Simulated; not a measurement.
# Sc2La4Ge4, PBE: a self-consistent calculation at fixed positions

Program: an electronic-structure code (development build), plane waves with its own PAW datasets. The cell is a known structure type with other elements put in, at an estimated volume. It was generated, and needn't be a real material.

## Input

Lengths are in Å, energies in eV and positions fractional. Keys for the starting density, mixing and convergence are left out.

```yaml
crystal:
  lattice:
    - [7.438619, 0.0, 0.0]
    - [0.0, 7.438619, 0.0]
    - [0.0, 0.0, 4.30895]
  atoms:
    - { symbol: Sc, position: [0.0, 0.0, 0.0] }
    - { symbol: Sc, position: [0.5, 0.5, 0.0] }
    - { symbol: La, position: [0.17965, 0.67965, 0.5] }
    - { symbol: La, position: [0.32035, 0.17965, 0.5] }
    - { symbol: La, position: [0.82035, 0.32035, 0.5] }
    - { symbol: La, position: [0.67965, 0.82035, 0.5] }
    - { symbol: Ge, position: [0.38192, 0.88192, 0.0] }
    - { symbol: Ge, position: [0.11808, 0.38192, 0.0] }
    - { symbol: Ge, position: [0.61808, 0.11808, 0.0] }
    - { symbol: Ge, position: [0.88192, 0.61808, 0.0] }
kpoints:
  mp_grid: { grid: [3, 3, 4], shift: [0.0, 0.0, 0.0] }
magnetization:
  spin_polarized: false
scf:
  occupations: { method: fermi_dirac }
  lower_state_search: "off"
hamiltonian:
  pseudopotentials: { kind: paw }
  xc: pbe
basis:
  ecutwfc: 420
```

## Result

- Free energy: -46459.1942 eV per cell, -4645.9194 eV per atom (its zero depends on the PAW datasets)
- Energy extrapolated to zero smearing: -46459.0516 eV per cell
- Valence electrons: 122
- k-points at the start of the run: 9
- Spin: not polarised

Electrons near each atom are the smooth valence density's integral over a sphere (radii in Å: Sc 1.40, La 1.40, Ge 1.40). The spheres may overlap, only waves up to 11 Å⁻¹ are summed, and the values aren't ionic charges.

| Atom | Electrons |
|---|---|
| Sc 1 | 9.42 |
| Sc 2 | 9.42 |
| La 3 | 8.32 |
| La 4 | 8.32 |
| La 5 | 8.32 |
| La 6 | 8.32 |
| Ge 7 | 13.17 |
| Ge 8 | 13.17 |
| Ge 9 | 13.17 |
| Ge 10 | 13.17 |

Long-wave Fourier components of the smooth valence density, as its integral over the cell times exp(-iG·r), in electrons:

| h k l | d, Å | Re | Im |
|---|---|---|---|
| 1 1 0 | 5.260 | -14.5 | 0.00 |
| 1 -1 0 | 5.260 | -14.5 | 0.00 |
| 0 0 1 | 4.309 | 36.2 | 0.00 |
| 0 2 0 | 3.719 | 4.57 | 0.00 |
| 2 0 0 | 3.719 | 4.57 | 0.00 |
| 1 1 1 | 3.333 | -5.24 | 0.00 |
| 1 1 -1 | 3.333 | -5.24 | 0.00 |
| 1 -1 1 | 3.333 | -5.24 | 0.00 |
| 1 -1 -1 | 3.333 | -5.24 | 0.00 |
| 1 2 0 | 3.327 | 14.6 | 0.00 |
| 1 -2 0 | 3.327 | -14.6 | 0.00 |
| 2 1 0 | 3.327 | -14.6 | 0.00 |
| 2 -1 0 | 3.327 | 14.6 | 0.00 |
| 0 2 1 | 2.816 | 24.0 | 0.00 |

This state isn't known to be the ground state.
